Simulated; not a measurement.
# Se2Sc2, a composed functional: a self-consistent calculation at fixed positions

Program: an electronic-structure code (development build), plane waves with its own PAW datasets. The cell is strained, with displaced atoms. It was generated, and needn't be a real material.

## Input

Lengths are in Å, energies in eV and positions fractional. Keys for the starting density, mixing and convergence are left out.

```yaml
crystal:
  lattice:
    - [-2.733346, 0.066564, 2.681767]
    - [2.681894, -0.072764, 2.630315]
    - [-0.139328, 5.409535, -0.0062]
  atoms:
    - { symbol: Se, position: [0.000207, 0.015186, 0.493328] }
    - { symbol: Se, position: [0.491014, 0.458466, 0.996984] }
    - { symbol: Sc, position: [0.993217, 0.994372, 0.997211] }
    - { symbol: Sc, position: [0.507537, 0.501192, 0.497497] }
kpoints:
  mp_grid: { grid: [5, 5, 4], shift: [0.0, 0.5, 0.5] }
magnetization:
  spin_polarized: false
scf:
  occupations: { method: fermi_dirac }
  lower_state_search: "off"
hamiltonian:
  pseudopotentials: { kind: paw }
  xc: { exchange: b88, correlation: lyp }
basis:
  ecutwfc: 420
```

## Result

- Free energy: -15249.9631 eV per cell, -3812.4908 eV per atom (its zero depends on the PAW datasets)
- Energy extrapolated to zero smearing: -15249.9196 eV per cell
- Valence electrons: 54
- k-points at the start of the run: 50
- Spin: not polarised

Electrons near each atom are the smooth valence density's integral over a sphere (radii in Å: Se 1.40, Sc 1.40). The spheres may overlap, only waves up to 11 Å⁻¹ are summed, and the values aren't ionic charges.

| Atom | Electrons |
|---|---|
| Se 1 | 15.37 |
| Se 2 | 15.37 |
| Sc 3 | 9.72 |
| Sc 4 | 9.71 |

Long-wave Fourier components of the smooth valence density, as the integral over the cell of the density times exp(-iG·r), in electrons:

| h k l | d, Å | Re | Im |
|---|---|---|---|
| 0 0 1 | 5.404 | 0.01 | -0.31 |
| 1 0 0 | 3.827 | 0.02 | -0.03 |
| 0 1 0 | 3.754 | 0.36 | -4.09 |
| 1 0 1 | 3.175 | -9.37 | -1.14 |
| 0 1 -1 | 3.139 | -8.91 | -1.21 |
| 1 0 -1 | 3.074 | -9.28 | -0.19 |
| 0 1 1 | 3.030 | -8.78 | -2.08 |
| 1 -1 0 | 2.704 | 31.7 | -1.30 |
| 0 0 2 | 2.702 | 31.9 | 1.62 |
| 1 1 0 | 2.656 | 30.9 | 2.29 |
| 1 -1 1 | 2.470 | -0.07 | -2.77 |
| 1 1 -1 | 2.386 | -0.32 | 4.65 |
| 1 1 1 | 2.381 | -0.52 | 4.21 |
| 1 -1 -1 | 2.370 | -0.21 | -2.27 |

This state isn't known to be the ground state.
